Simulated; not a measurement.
# Ca4H4Br16As4, a composed functional: a self-consistent calculation at fixed positions

Program: an electronic-structure code (development build), plane waves with its own PAW datasets. The cell is a stack of two films. It was generated, and needn't be a real material.

## Input

Lengths are in Å, energies in eV and positions fractional. Keys for the starting density, mixing and convergence are left out.

```yaml
crystal:
  lattice:
    - [4.054488, 0.000345, -0.005157]
    - [0.001116, 13.115297, -0.002603]
    - [-0.018537, -0.002892, 14.573438]
  atoms:
    - { symbol: Ca, position: [0.413247, 0.862192, 0.092209] }
    - { symbol: Ca, position: [0.416535, 0.391808, 0.239076] }
    - { symbol: Ca, position: [0.907105, 0.492935, 0.048114] }
    - { symbol: Ca, position: [0.917789, 0.020663, 0.196737] }
    - { symbol: H, position: [0.405316, 0.433451, 0.077859] }
    - { symbol: H, position: [0.405068, 0.95819, 0.220372] }
    - { symbol: H, position: [0.910174, 0.925392, 0.072955] }
    - { symbol: H, position: [0.912181, 0.453657, 0.221573] }
    - { symbol: Br, position: [0.406584, 0.082184, 0.028841] }
    - { symbol: Br, position: [0.389343, 0.613892, 0.173146] }
    - { symbol: Br, position: [0.925801, 0.2728, 0.123041] }
    - { symbol: Br, position: [0.906659, 0.799195, 0.267554] }
    - { symbol: Br, position: [0.70847, 0.50963, 0.392717] }
    - { symbol: Br, position: [0.214506, 0.052054, 0.892686] }
    - { symbol: Br, position: [0.220417, 0.009269, 0.556385] }
    - { symbol: Br, position: [0.727138, 0.544503, 0.736877] }
    - { symbol: As, position: [0.982888, 0.33331, 0.451135] }
    - { symbol: As, position: [0.48639, 0.223047, 0.833928] }
    - { symbol: As, position: [0.934241, 0.830309, 0.500672] }
    - { symbol: As, position: [0.436287, 0.724166, 0.786026] }
    - { symbol: Br, position: [0.70765, 0.169398, 0.383519] }
    - { symbol: Br, position: [0.20738, 0.394556, 0.900004] }
    - { symbol: Br, position: [0.220597, 0.661375, 0.560132] }
    - { symbol: Br, position: [0.726567, 0.892663, 0.727282] }
    - { symbol: Br, position: [0.697572, 0.32861, 0.563633] }
    - { symbol: Br, position: [0.193835, 0.230063, 0.72264] }
    - { symbol: Br, position: [0.215273, 0.831674, 0.388386] }
    - { symbol: Br, position: [0.735061, 0.726033, 0.896625] }
kpoints:
  mp_grid: { grid: [5, 2, 2], shift: [0.5, 0.0, 0.5] }
magnetization:
  spin_polarized: false
scf:
  occupations: { method: cold, width: 0.0158 }
  lower_state_search: "off"
hamiltonian:
  pseudopotentials: { kind: paw }
  xc:
    exchange: { pbe: { weight: 1.0, kappa: 0.938, mu: 0.1775 } }
    correlation: pbe
basis:
  ecutwfc: 420
```

## Result

- Free energy: -70822.7500 eV per cell, -2529.3839 eV per atom (its zero depends on the PAW datasets)
- Energy extrapolated to zero smearing: -70822.7501 eV per cell
- Valence electrons: 216
- k-points at the start of the run: 10
- Spin: not polarised

Electrons near each atom are the smooth valence density's integral over a sphere (radii in Å: Ca 1.40, H 0.66, Br 1.40, As 1.40). The spheres may overlap, only waves up to 11 Å⁻¹ are summed, and the values aren't ionic charges.

| Atom | Electrons |
|---|---|
| Ca 1 | 8.40 |
| Ca 2 | 8.42 |
| Ca 3 | 8.41 |
| Ca 4 | 8.41 |
| H 5 | 0.65 |
| H 6 | 0.66 |
| H 7 | 0.67 |
| H 8 | 0.64 |
| Br 9 | 6.28 |
| Br 10 | 6.06 |
| Br 11 | 6.07 |
| Br 12 | 6.31 |
| Br 13 | 5.99 |
| Br 14 | 6.24 |
| Br 15 | 5.98 |
| Br 16 | 5.95 |
| As 17 | 14.19 |
| As 18 | 14.19 |
| As 19 | 14.18 |
| As 20 | 14.11 |
| Br 21 | 6.02 |
| Br 22 | 6.06 |
| Br 23 | 5.98 |
| Br 24 | 5.96 |
| Br 25 | 6.41 |
| Br 26 | 6.40 |
| Br 27 | 6.72 |
| Br 28 | 6.45 |

Long-wave Fourier components of the smooth valence density, as its integral over the cell times exp(-iG·r), in electrons:

| h k l | d, Å | Re | Im |
|---|---|---|---|
| 0 0 1 | 14.573 | -1.86 | 0.92 |
| 0 1 0 | 13.115 | -0.30 | 0.14 |
| 0 1 -1 | 9.751 | 4.42 | -7.59 |
| 0 1 1 | 9.747 | -1.91 | -4.17 |
| 0 0 2 | 7.287 | 0.20 | 9.68 |
| 0 2 0 | 6.558 | -24.7 | 26.0 |
| 0 1 -2 | 6.371 | -7.98 | -0.25 |
| 0 1 2 | 6.369 | 13.1 | -9.44 |
| 0 2 -1 | 5.981 | -5.35 | 4.79 |
| 0 2 1 | 5.979 | 36.0 | -46.4 |
| 0 2 -2 | 4.875 | 4.67 | 42.5 |
| 0 2 2 | 4.873 | 11.4 | -7.65 |
| 0 0 3 | 4.858 | -47.4 | -21.8 |
| 0 1 -3 | 4.556 | -7.18 | -6.80 |

This state isn't known to be the ground state.
